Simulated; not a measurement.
# SHo, PBE: a self-consistent calculation at fixed positions

Program: an electronic-structure code (development build), plane waves with its own PAW datasets. The cell matches entry 1538303 of the Crystallography Open Database, at 1.011 times its volume per atom.

## Input

Lengths are in Å, energies in eV and positions fractional. Keys for the starting density, mixing and convergence are left out.

```yaml
crystal:
  lattice:
    - [0.0, 2.728642, 2.728642]
    - [2.728642, 0.0, 2.728642]
    - [2.728642, 2.728642, 0.0]
  atoms:
    - { symbol: S, position: [0.5, 0.5, 0.5] }
    - { symbol: Ho, position: [0.0, 0.0, 0.0] }
kpoints:
  mp_grid: { grid: [6, 6, 6], shift: [0.0, 0.0, 0.0] }
magnetization:
  spin_polarized: false
scf:
  occupations: { method: cold, width: 0.015 }
  lower_state_search: "off"
hamiltonian:
  pseudopotentials: { kind: paw }
  xc: pbe
basis:
  ecutwfc: 420
```

## Result

- Free energy: -12222.9961 eV per cell, -6111.4981 eV per atom (its zero depends on the PAW datasets)
- Energy extrapolated to zero smearing: -12222.9967 eV per cell
- Valence electrons: 27
- k-points at the start of the run: 16
- Spin: not polarised

Electrons near each atom are the smooth valence density's integral over a sphere (radii in Å: S 1.32, Ho 1.40). The spheres may overlap, only waves up to 11 Å⁻¹ are summed, and the values aren't ionic charges.

| Atom | Electrons |
|---|---|
| S 1 | 5.53 |
| Ho 2 | 19.09 |

Long-wave Fourier components of the smooth valence density, as its integral over the cell times exp(-iG·r), in electrons:

| h k l | d, Å | Re | Im |
|---|---|---|---|
| 0 0 1 | 3.151 | 11.2 | 0.00 |
| 0 1 0 | 3.151 | 11.2 | 0.00 |
| 1 0 0 | 3.151 | 11.2 | 0.00 |
| 1 1 1 | 3.151 | 11.2 | 0.00 |
| 0 1 1 | 2.729 | 14.9 | 0.00 |
| 1 0 1 | 2.729 | 14.9 | 0.00 |
| 1 1 0 | 2.729 | 14.9 | 0.00 |
| 0 1 -1 | 1.929 | 9.66 | 0.00 |
| 1 0 -1 | 1.929 | 9.66 | 0.00 |
| 1 1 2 | 1.929 | 9.66 | 0.00 |
| 1 2 1 | 1.929 | 9.66 | 0.00 |
| 1 -1 0 | 1.929 | 9.66 | 0.00 |
| 2 1 1 | 1.929 | 9.66 | 0.00 |
| 0 1 2 | 1.645 | 7.01 | 0.00 |

This state isn't known to be the ground state.
